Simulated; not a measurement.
# Se6Hf2, PBE: a self-consistent calculation at fixed positions

Program: an electronic-structure code (development build), plane waves with its own PAW datasets. The cell is a known structure type with other elements put in, then strained and with its atoms displaced. It was generated, and needn't be a real material.

## Input

Lengths are in Å, energies in eV and positions fractional. Keys for the starting density, mixing and convergence are left out.

```yaml
crystal:
  lattice:
    - [5.566462, -0.044369, 0.036108]
    - [-0.030919, 3.935566, 0.015994]
    - [-1.206611, 0.049864, 9.696139]
  atoms:
    - { symbol: Se, position: [0.92251, 0.766195, 0.170792] }
    - { symbol: Se, position: [0.110527, 0.246711, 0.821616] }
    - { symbol: Se, position: [0.435582, 0.770424, 0.167206] }
    - { symbol: Se, position: [0.512581, 0.181793, 0.809017] }
    - { symbol: Hf, position: [0.695046, 0.226073, 0.35743] }
    - { symbol: Hf, position: [0.309538, 0.702579, 0.664394] }
    - { symbol: Se, position: [0.765371, 0.716463, 0.553374] }
    - { symbol: Se, position: [0.241663, 0.235436, 0.462412] }
kpoints:
  mp_grid: { grid: [3, 5, 2], shift: [0.0, 0.0, 0.0] }
magnetization:
  spin_polarized: false
scf:
  occupations: { method: gaussian, width: 0.0852 }
  lower_state_search: "off"
hamiltonian:
  pseudopotentials: { kind: paw }
  xc: pbe
basis:
  ecutwfc: 420
```

## Result

- Free energy: -64264.0092 eV per cell, -8033.0012 eV per atom (its zero depends on the PAW datasets)
- Energy extrapolated to zero smearing: -64264.0092 eV per cell
- Valence electrons: 148
- k-points at the start of the run: 16
- Spin: not polarised

Electrons near each atom are the smooth valence density's integral over a sphere (radii in Å: Se 1.40, Hf 1.40). The spheres may overlap, only waves up to 11 Å⁻¹ are summed, and the values aren't ionic charges.

| Atom | Electrons |
|---|---|
| Se 1 | 14.78 |
| Se 2 | 15.08 |
| Se 3 | 14.82 |
| Se 4 | 15.22 |
| Hf 5 | 23.65 |
| Hf 6 | 23.94 |
| Se 7 | 15.08 |
| Se 8 | 15.08 |

Long-wave Fourier components of the smooth valence density, as the integral over the cell of the density times exp(-iG·r), in electrons:

| h k l | d, Å | Re | Im |
|---|---|---|---|
| 0 0 1 | 9.704 | -30.4 | 4.67 |
| 1 0 0 | 5.528 | -17.4 | -6.74 |
| 1 0 -1 | 5.065 | -27.8 | -1.18 |
| 0 0 2 | 4.852 | -24.8 | -3.58 |
| 1 0 1 | 4.578 | 38.5 | -8.51 |
| 0 1 0 | 3.935 | 3.96 | 0.05 |
| 1 0 -2 | 3.878 | 24.3 | 7.78 |
| 0 1 1 | 3.657 | 10.3 | -0.34 |
| 0 1 -1 | 3.636 | 1.12 | 11.1 |
| 1 0 2 | 3.452 | -5.05 | 5.79 |
| 0 0 3 | 3.235 | -24.0 | -11.5 |
| 1 -1 0 | 3.228 | -7.04 | 2.91 |
| 1 1 0 | 3.184 | -1.00 | 5.67 |
| 1 -1 -1 | 3.135 | 7.83 | -2.98 |

This state isn't known to be the ground state.
